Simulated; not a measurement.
# Al2B2Cd6, r2SCAN: a self-consistent calculation at fixed positions

Program: an electronic-structure code (development build), plane waves with its own PAW datasets. The cell is a known structure type with other elements put in, at an estimated volume. It was generated, and needn't be a real material.

## Input

Lengths are in Å, energies in eV and positions fractional. Keys for the starting density, mixing and convergence are left out.

```yaml
crystal:
  lattice:
    - [5.74536, 0.0, 0.0]
    - [-2.87268, 4.975635, 0.0]
    - [-2.87268, 1.658545, 5.897071]
  atoms:
    - { symbol: Al, position: [0.0, 0.0, 0.0] }
    - { symbol: Al, position: [0.5, 0.5, 0.5] }
    - { symbol: B, position: [0.25, 0.75, 0.75] }
    - { symbol: B, position: [0.75, 0.25, 0.25] }
    - { symbol: Cd, position: [0.94099, 0.75, 0.75] }
    - { symbol: Cd, position: [0.25, 0.44099, 0.75] }
    - { symbol: Cd, position: [0.55901, 0.05901, 0.75] }
    - { symbol: Cd, position: [0.05901, 0.25, 0.25] }
    - { symbol: Cd, position: [0.75, 0.55901, 0.25] }
    - { symbol: Cd, position: [0.44099, 0.94099, 0.25] }
kpoints:
  mp_grid: { grid: [4, 4, 3], shift: [0.0, 0.0, 0.5] }
magnetization:
  spin_polarized: false
scf:
  occupations: { method: fermi_dirac }
  lower_state_search: "off"
hamiltonian:
  pseudopotentials: { kind: paw }
  xc: r2scan
basis:
  ecutwfc: 500
```

## Result

- Free energy: -50982.9825 eV per cell, -5098.2983 eV per atom (its zero depends on the PAW datasets)
- Energy extrapolated to zero smearing: -50982.9254 eV per cell
- Valence electrons: 132
- k-points at the start of the run: 17
- Spin: not polarised

Electrons near each atom are the smooth valence density's integral over a sphere (radii in Å: Al 1.40, B 1.15, Cd 1.40). The spheres may overlap, only waves up to 11 Å⁻¹ are summed, and the values aren't ionic charges.

| Atom | Electrons |
|---|---|
| Al 1 | 2.64 |
| Al 2 | 2.64 |
| B 3 | 4.25 |
| B 4 | 4.25 |
| Cd 5 | 19.36 |
| Cd 6 | 19.36 |
| Cd 7 | 19.36 |
| Cd 8 | 19.36 |
| Cd 9 | 19.36 |
| Cd 10 | 19.36 |

Long-wave Fourier components of the smooth valence density, as its integral over the cell times exp(-iG·r), in electrons:

| h k l | d, Å | Re | Im |
|---|---|---|---|
| 0 1 1 | 4.337 | -10.4 | 0.00 |
| 1 0 -1 | 4.337 | -10.4 | 0.00 |
| 1 -1 0 | 4.337 | -10.4 | 0.00 |
| 0 1 -1 | 3.306 | 12.8 | 0.00 |
| 1 0 1 | 3.306 | 12.8 | 0.00 |
| 1 -1 -2 | 3.306 | 12.8 | 0.00 |
| 0 0 2 | 2.949 | -81.5 | 0.00 |
| 1 1 0 | 2.873 | -34.5 | 0.00 |
| 1 -2 -1 | 2.873 | -34.5 | 0.00 |
| 2 -1 -1 | 2.873 | -34.5 | 0.00 |
| 1 1 1 | 2.583 | -60.7 | 0.00 |
| 1 1 -1 | 2.583 | 60.7 | 0.00 |
| 1 -2 0 | 2.583 | -60.7 | 0.00 |
| 1 -2 -2 | 2.583 | 60.7 | 0.00 |

This state isn't known to be the ground state.
